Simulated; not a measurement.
# O6Ca2Al2, PBE: a self-consistent calculation at fixed positions

Program: an electronic-structure code (development build), plane waves with its own PAW datasets. The cell is a known structure type with other elements put in, then strained and with its atoms displaced. It was generated, and needn't be a real material.

## Input

Lengths are in Å, energies in eV and positions fractional. Keys for the starting density, mixing and convergence are left out.

```yaml
crystal:
  lattice:
    - [3.092058, -0.044497, -0.05391]
    - [1.616638, -4.926719, -0.064245]
    - [0.126798, -0.055273, -7.148338]
  atoms:
    - { symbol: O, position: [0.867699, 0.156735, 0.773377] }
    - { symbol: O, position: [0.091095, 0.800434, 0.216276] }
    - { symbol: Ca, position: [0.200836, 0.509336, 0.744941] }
    - { symbol: Ca, position: [0.763879, 0.502697, 0.255579] }
    - { symbol: O, position: [0.605656, 0.788874, 0.96237] }
    - { symbol: O, position: [0.407109, 0.258931, 0.459392] }
    - { symbol: O, position: [0.368534, 0.270204, 0.048525] }
    - { symbol: O, position: [0.655366, 0.762812, 0.535704] }
    - { symbol: Al, position: [0.957233, 0.981302, 0.00157] }
    - { symbol: Al, position: [0.031901, 0.992111, 0.490239] }
kpoints:
  mp_grid: { grid: [6, 4, 3], shift: [0.0, 0.5, 0.0] }
magnetization:
  spin_polarized: false
scf:
  occupations: { method: fermi_dirac }
  lower_state_search: "off"
hamiltonian:
  pseudopotentials: { kind: paw }
  xc: pbe
basis:
  ecutwfc: 420
```

## Result

- Free energy: -8121.3131 eV per cell, -812.1313 eV per atom (its zero depends on the PAW datasets)
- Energy extrapolated to zero smearing: -8121.1734 eV per cell
- Valence electrons: 62
- k-points at the start of the run: 36
- Spin: not polarised

Electrons near each atom are the smooth valence density's integral over a sphere (radii in Å: O 0.95, Ca 1.40, Al 1.40). The spheres may overlap, only waves up to 11 Å⁻¹ are summed, and the values aren't ionic charges.

| Atom | Electrons |
|---|---|
| O 1 | 5.65 |
| O 2 | 5.76 |
| Ca 3 | 8.66 |
| Ca 4 | 8.89 |
| O 5 | 5.74 |
| O 6 | 5.66 |
| O 7 | 5.59 |
| O 8 | 5.73 |
| Al 9 | 4.27 |
| Al 10 | 2.77 |

Long-wave Fourier components of the smooth valence density, as its integral over the cell times exp(-iG·r), in electrons:

| h k l | d, Å | Re | Im |
|---|---|---|---|
| 0 0 1 | 7.144 | 1.39 | -0.67 |
| 0 1 0 | 4.902 | -6.92 | 1.35 |
| 0 1 1 | 4.070 | 5.43 | 2.36 |
| 0 1 -1 | 4.015 | -1.94 | -1.50 |
| 0 0 2 | 3.572 | -3.30 | -0.80 |
| 1 1 0 | 2.971 | -5.97 | 4.48 |
| 1 0 0 | 2.923 | -3.13 | 1.96 |
| 0 1 2 | 2.907 | 11.2 | 0.38 |
| 0 1 -2 | 2.867 | 6.17 | -0.94 |
| 1 1 1 | 2.781 | -2.82 | -0.45 |
| 1 0 1 | 2.733 | 2.88 | -0.62 |
| 1 1 -1 | 2.707 | 5.20 | -0.19 |
| 1 0 -1 | 2.679 | -0.89 | -2.36 |
| 0 2 0 | 2.451 | -9.70 | 1.98 |

This state isn't known to be the ground state.
